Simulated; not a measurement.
# CdGaHSi, a composed functional: a self-consistent calculation at fixed positions

Program: an electronic-structure code (development build), plane waves with its own PAW datasets. The cell is a known structure type with other elements put in, at an estimated volume. It was generated, and needn't be a real material.

## Input

Lengths are in Å, energies in eV and positions fractional. Keys for the starting density, mixing and convergence are left out.

```yaml
crystal:
  lattice:
    - [2.002348, 3.468168, 0.0]
    - [-2.002348, 3.468168, 0.0]
    - [0.0, 0.0, 4.783432]
  atoms:
    - { symbol: Cd, position: [0.0, 0.0, 0.0] }
    - { symbol: Ga, position: [0.6667, 0.6666, 0.5494] }
    - { symbol: H, position: [0.6667, 0.6666, 0.9031] }
    - { symbol: Si, position: [0.3333, 0.3334, 0.4444] }
kpoints:
  mp_grid: { grid: [5, 5, 4], shift: [0.0, 0.0, 0.0] }
magnetization:
  spin_polarized: false
scf:
  occupations: { method: fermi_dirac, width: 0.0132 }
  lower_state_search: "off"
hamiltonian:
  pseudopotentials: { kind: paw }
  xc:
    exchange: { pbe: { weight: 1.0, kappa: 1.078, mu: 0.1309 } }
    correlation: { pbe: { weight: 1.0, beta: 0.0312 } }
basis:
  ecutwfc: 420
```

## Result

- Free energy: -12593.9976 eV per cell, -3148.4994 eV per atom (its zero depends on the PAW datasets)
- Energy extrapolated to zero smearing: -12593.9968 eV per cell
- Valence electrons: 38
- k-points at the start of the run: 33
- Spin: not polarised

Electrons near each atom are the smooth valence density's integral over a sphere (radii in Å: Cd 1.40, Ga 1.40, H 0.66, Si 1.40). The spheres may overlap, only waves up to 11 Å⁻¹ are summed, and the values aren't ionic charges.

| Atom | Electrons |
|---|---|
| Cd 1 | 18.58 |
| Ga 2 | 12.40 |
| H 3 | 0.64 |
| Si 4 | 3.33 |

Long-wave Fourier components of the smooth valence density, as its integral over the cell times exp(-iG·r), in electrons:

| h k l | d, Å | Re | Im |
|---|---|---|---|
| 0 0 1 | 4.783 | 4.69 | 3.00 |
| 0 1 0 | 3.468 | 8.61 | 7.81 |
| 1 1 0 | 3.468 | 8.62 | -7.81 |
| 1 0 0 | 3.468 | 8.62 | 7.81 |
| 0 1 1 | 2.808 | 14.3 | -7.45 |
| 0 1 -1 | 2.808 | 20.0 | -4.66 |
| 1 1 1 | 2.808 | 20.0 | 4.67 |
| 1 1 -1 | 2.808 | 14.2 | 7.45 |
| 1 0 1 | 2.808 | 14.2 | -7.45 |
| 1 0 -1 | 2.808 | 20.0 | -4.67 |
| 0 0 2 | 2.392 | 18.3 | -3.80 |
| 1 -1 0 | 2.002 | 16.6 | 0.00 |
| 1 2 0 | 2.002 | 16.6 | 0.00 |
| 2 1 0 | 2.002 | 16.6 | 0.00 |

This state isn't known to be the ground state.
